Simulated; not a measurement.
# SmO6MoBa2, PBE +U: a self-consistent calculation at fixed positions

Program: an electronic-structure code (development build), plane waves with its own PAW datasets. The cell is a slab in vacuum. It was generated, and needn't be a real material.

## Input

Lengths are in Å, energies in eV and positions fractional. Keys for the starting density, mixing and convergence are left out.

```yaml
crystal:
  lattice:
    - [6.053519, 0.0, 0.0]
    - [3.026625, -5.245928, 0.0]
    - [0.0, 0.0, 20.79288683]
  atoms:
    - { symbol: Sm, position: [0.210337, 0.209402, 0.59120636], spin: -1.21 }
    - { symbol: O, position: [0.016644, 0.573943, 0.52572416] }
    - { symbol: O, position: [0.721642, 0.187204, 0.40879365] }
    - { symbol: Mo, position: [0.872024, 0.873733, 0.47129872], spin: -1.0 }
    - { symbol: Ba, position: [0.563798, 0.531059, 0.53134137] }
    - { symbol: Ba, position: [0.218616, 0.20824, 0.40991007] }
    - { symbol: O, position: [0.048339, 0.021751, 0.52543463] }
    - { symbol: O, position: [0.178151, 0.729293, 0.41740992] }
    - { symbol: O, position: [0.735616, 0.710614, 0.41254503] }
    - { symbol: O, position: [0.562684, 0.028521, 0.52789632] }
kpoints:
  mp_grid: { grid: [4, 4, 1], shift: [0.0, 0.0, 0.0] }
magnetization:
  spin_polarized: true
scf:
  occupations: { method: fermi_dirac, width: 0.0686 }
  lower_state_search: "off"
hamiltonian:
  pseudopotentials: { kind: paw }
  xc: pbe
  hubbard:
    projectors: all-electron-ortho-atomic
    sites:
      - { species: Mo, l: d, u_eff: 2.6 }
      - { species: Sm, l: f, u_eff: 6.49 }
efield:
  axis: 3
  dipole_correction: true
basis:
  ecutwfc: 420
```

## Result

- Free energy: -28506.3349 eV per cell, -2850.6335 eV per atom (its zero depends on the PAW datasets)
- Valence electrons: 86
- Spin: collinear
- Total spin moment of the cell: about -6.0 μB

Electrons near each atom are the smooth valence density's integral over a sphere (radii in Å: Sm 1.40, O 0.95, Mo 1.40, Ba 1.40). The spheres may overlap, only waves up to 11 Å⁻¹ are summed, and the values aren't ionic charges. The spin moments are the program's own, from other spheres that don't overlap.

| Atom | Electrons | Spin moment, μB |
|---|---|---|
| Sm 1 | 14.00 | -5.60 |
| O 2 | 5.68 | 0.03 |
| O 3 | 5.48 | 0.07 |
| Mo 4 | 13.06 | -0.03 |
| Ba 5 | 7.31 | -0.01 |
| Ba 6 | 7.28 | 0.00 |
| O 7 | 5.64 | 0.04 |
| O 8 | 5.55 | 0.04 |
| O 9 | 5.53 | 0.03 |
| O 10 | 5.67 | 0.03 |

Long-wave Fourier components of the smooth valence density, as its integral over the cell times exp(-iG·r), in electrons:

| h k l | d, Å | Re | Im |
|---|---|---|---|
| 0 0 1 | 20.793 | -77.6 | -3.78 |
| 0 0 2 | 10.396 | 55.6 | 5.84 |
| 0 0 3 | 6.931 | -28.1 | -4.97 |
| 0 1 0 | 5.246 | 12.2 | -2.84 |
| 1 0 0 | 5.243 | 12.6 | -2.14 |
| 1 1 0 | 5.243 | -11.9 | 6.21 |
| 0 0 4 | 5.198 | 3.81 | 1.21 |
| 0 1 1 | 5.087 | -4.19 | 0.06 |
| 0 1 -1 | 5.087 | -18.4 | 1.49 |
| 1 0 1 | 5.084 | -4.16 | -0.50 |
| 1 0 -1 | 5.084 | -19.3 | 1.41 |
| 1 1 1 | 5.084 | 15.7 | -11.6 |
| 1 1 -1 | 5.084 | 3.90 | -2.05 |
| 0 1 2 | 4.684 | -3.39 | 5.78 |

This state isn't known to be the ground state. An open f shell has many self-consistent states, and a run often ends in a higher one.
